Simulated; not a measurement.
# Sc4Sn2Co10, PBE: a self-consistent calculation at fixed positions

Program: an electronic-structure code (development build), plane waves with its own PAW datasets. The cell is a known structure type with other elements put in, at an estimated volume. It was generated, and needn't be a real material.

## Input

Lengths are in Å, energies in eV and positions fractional. Keys for the starting density, mixing and convergence are left out.

```yaml
crystal:
  lattice:
    - [4.069345, 0.0, 0.0]
    - [2.034673, -7.549882, 0.0]
    - [0.0, 0.0, -8.291609]
  atoms:
    - { symbol: Sc, position: [0.79598, 0.40804, 0.75] }
    - { symbol: Sc, position: [0.20402, 0.59196, 0.25] }
    - { symbol: Sc, position: [0.0, 0.0, 0.0] }
    - { symbol: Sc, position: [0.0, 0.0, 0.5] }
    - { symbol: Sn, position: [0.44534, 0.10932, 0.75] }
    - { symbol: Sn, position: [0.55466, 0.89068, 0.25] }
    - { symbol: Co, position: [0.18592, 0.62816, 0.89153] }
    - { symbol: Co, position: [0.81408, 0.37184, 0.39153] }
    - { symbol: Co, position: [0.81408, 0.37184, 0.10847] }
    - { symbol: Co, position: [0.18592, 0.62816, 0.60847] }
    - { symbol: Co, position: [0.34439, 0.31122, 0.98261] }
    - { symbol: Co, position: [0.65561, 0.68878, 0.48261] }
    - { symbol: Co, position: [0.65561, 0.68878, 0.01739] }
    - { symbol: Co, position: [0.34439, 0.31122, 0.51739] }
    - { symbol: Co, position: [0.60514, 0.78972, 0.75] }
    - { symbol: Co, position: [0.39486, 0.21028, 0.25] }
kpoints:
  mp_grid: { grid: [5, 3, 2], shift: [0.0, 0.0, 0.0] }
magnetization:
  spin_polarized: false
scf:
  occupations: { method: gaussian, width: 0.0687 }
  lower_state_search: "off"
hamiltonian:
  pseudopotentials: { kind: paw }
  xc: pbe
basis:
  ecutwfc: 420
```

## Result

- Free energy: -71853.1715 eV per cell, -4490.8232 eV per atom (its zero depends on the PAW datasets)
- Energy extrapolated to zero smearing: -71853.1243 eV per cell
- Valence electrons: 242
- k-points at the start of the run: 16
- Spin: not polarised

Electrons near each atom are the smooth valence density's integral over a sphere (radii in Å: Sc 1.40, Sn 1.40, Co 1.39). The spheres may overlap, only waves up to 11 Å⁻¹ are summed, and the values aren't ionic charges.

| Atom | Electrons |
|---|---|
| Sc 1 | 9.48 |
| Sc 2 | 9.48 |
| Sc 3 | 9.43 |
| Sc 4 | 9.43 |
| Sn 5 | 12.66 |
| Sn 6 | 12.66 |
| Co 7 | 16.73 |
| Co 8 | 16.73 |
| Co 9 | 16.73 |
| Co 10 | 16.73 |
| Co 11 | 16.83 |
| Co 12 | 16.83 |
| Co 13 | 16.83 |
| Co 14 | 16.83 |
| Co 15 | 16.75 |
| Co 16 | 16.75 |

Long-wave Fourier components of the smooth valence density, as its integral over the cell times exp(-iG·r), in electrons:

| h k l | d, Å | Re | Im |
|---|---|---|---|
| 0 1 0 | 7.550 | -38.2 | 0.00 |
| 0 1 1 | 5.582 | -27.0 | 0.00 |
| 0 1 -1 | 5.582 | 27.0 | 0.00 |
| 0 0 2 | 4.146 | 18.7 | 0.00 |
| 1 1 0 | 3.929 | -30.9 | 0.00 |
| 1 0 0 | 3.929 | -30.9 | 0.00 |
| 0 2 0 | 3.775 | -42.1 | 0.00 |
| 0 1 2 | 3.634 | -22.6 | 0.00 |
| 0 1 -2 | 3.634 | -22.6 | 0.00 |
| 1 1 1 | 3.551 | -12.3 | 0.00 |
| 1 1 -1 | 3.551 | 12.3 | 0.00 |
| 1 0 1 | 3.551 | 12.3 | 0.00 |
| 1 0 -1 | 3.551 | -12.3 | 0.00 |
| 0 2 1 | 3.436 | 21.8 | 0.00 |

This state isn't known to be the ground state.
